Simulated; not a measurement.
# K8H8O8, BLYP: a self-consistent calculation at fixed positions

Program: an electronic-structure code (development build), plane waves with its own PAW datasets. The cell is disordered. It was generated, and needn't be a real material.

## Input

Lengths are in Å, energies in eV and positions fractional. Keys for the starting density, mixing and convergence are left out.

```yaml
crystal:
  lattice:
    - [7.685299, 1.167312, 0.491737]
    - [-0.845172, 7.243226, 1.214225]
    - [1.479947, -0.065479, 6.044381]
  atoms:
    - { symbol: K, position: [0.822988, 0.304044, 0.501558] }
    - { symbol: K, position: [0.321155, 0.33406, 0.520357] }
    - { symbol: K, position: [0.15052, 0.015589, 0.942286] }
    - { symbol: K, position: [0.477326, 0.783928, 0.604568] }
    - { symbol: K, position: [0.058247, 0.692279, 0.645732] }
    - { symbol: K, position: [0.843996, 0.697075, 0.185737] }
    - { symbol: K, position: [0.528672, 0.982518, 0.086328] }
    - { symbol: K, position: [0.496146, 0.428062, 0.964613] }
    - { symbol: H, position: [0.921346, 0.194145, 0.867984] }
    - { symbol: H, position: [0.971136, 0.994776, 0.712407] }
    - { symbol: H, position: [0.781512, 0.106129, 0.824372] }
    - { symbol: H, position: [0.05312, 0.259306, 0.180318] }
    - { symbol: H, position: [0.728419, 0.422392, 0.124898] }
    - { symbol: H, position: [0.701696, 0.98476, 0.365396] }
    - { symbol: H, position: [0.198559, 0.38114, 0.991716] }
    - { symbol: H, position: [0.465725, 0.090821, 0.753868] }
    - { symbol: O, position: [0.896611, 0.000582, 0.300047] }
    - { symbol: O, position: [0.151822, 0.742555, 0.223299] }
    - { symbol: O, position: [0.687045, 0.00289, 0.674029] }
    - { symbol: O, position: [0.027254, 0.029632, 0.464632] }
    - { symbol: O, position: [0.570598, 0.107933, 0.494414] }
    - { symbol: O, position: [0.621747, 0.254585, 0.257435] }
    - { symbol: O, position: [0.801308, 0.836779, 0.5407] }
    - { symbol: O, position: [0.529671, 0.580879, 0.290222] }
kpoints:
  mp_grid: { grid: [3, 3, 3], shift: [0.5, 0.5, 0.0] }
magnetization:
  spin_polarized: false
scf:
  occupations: { method: fermi_dirac, width: 0.0376 }
  lower_state_search: "off"
hamiltonian:
  pseudopotentials: { kind: paw }
  xc: blyp
basis:
  ecutwfc: 420
```

## Result

- Free energy: -17003.4760 eV per cell, -708.4782 eV per atom (its zero depends on the PAW datasets)
- Energy extrapolated to zero smearing: -17003.4597 eV per cell
- Valence electrons: 128
- k-points at the start of the run: 14
- Spin: not polarised

Electrons near each atom are the smooth valence density's integral over a sphere (radii in Å: K 1.40, H 0.66, O 0.95). The spheres may overlap, only waves up to 11 Å⁻¹ are summed, and the values aren't ionic charges.

| Atom | Electrons |
|---|---|
| K 1 | 7.99 |
| K 2 | 7.93 |
| K 3 | 7.99 |
| K 4 | 7.99 |
| K 5 | 7.94 |
| K 6 | 8.00 |
| K 7 | 7.95 |
| K 8 | 7.94 |
| H 9 | 0.57 |
| H 10 | 0.57 |
| H 11 | 0.53 |
| H 12 | 0.51 |
| H 13 | 0.52 |
| H 14 | 0.57 |
| H 15 | 0.56 |
| H 16 | 0.62 |
| O 17 | 5.47 |
| O 18 | 5.44 |
| O 19 | 5.52 |
| O 20 | 5.44 |
| O 21 | 5.56 |
| O 22 | 5.53 |
| O 23 | 5.52 |
| O 24 | 5.48 |

Long-wave Fourier components of the smooth valence density, as its integral over the cell times exp(-iG·r), in electrons:

| h k l | d, Å | Re | Im |
|---|---|---|---|
| 1 0 0 | 7.444 | -7.08 | 15.1 |
| 0 1 0 | 7.337 | 19.3 | 4.12 |
| 0 0 1 | 5.909 | -20.8 | -11.5 |
| 1 0 1 | 5.468 | 3.91 | -11.0 |
| 1 1 0 | 5.249 | 11.3 | 19.5 |
| 1 -1 0 | 5.202 | 5.80 | -3.35 |
| 0 1 1 | 4.882 | -3.91 | 5.88 |
| 1 1 1 | 4.641 | 1.28 | -18.3 |
| 0 1 -1 | 4.365 | -5.91 | -3.76 |
| 1 -1 1 | 4.166 | -5.10 | -17.3 |
| 1 0 -1 | 4.084 | -12.4 | -10.6 |
| 2 0 0 | 3.722 | 15.1 | -7.98 |
| 1 -1 -1 | 3.687 | 10.2 | -8.64 |
| 0 2 0 | 3.669 | -0.48 | 1.07 |

This state isn't known to be the ground state.
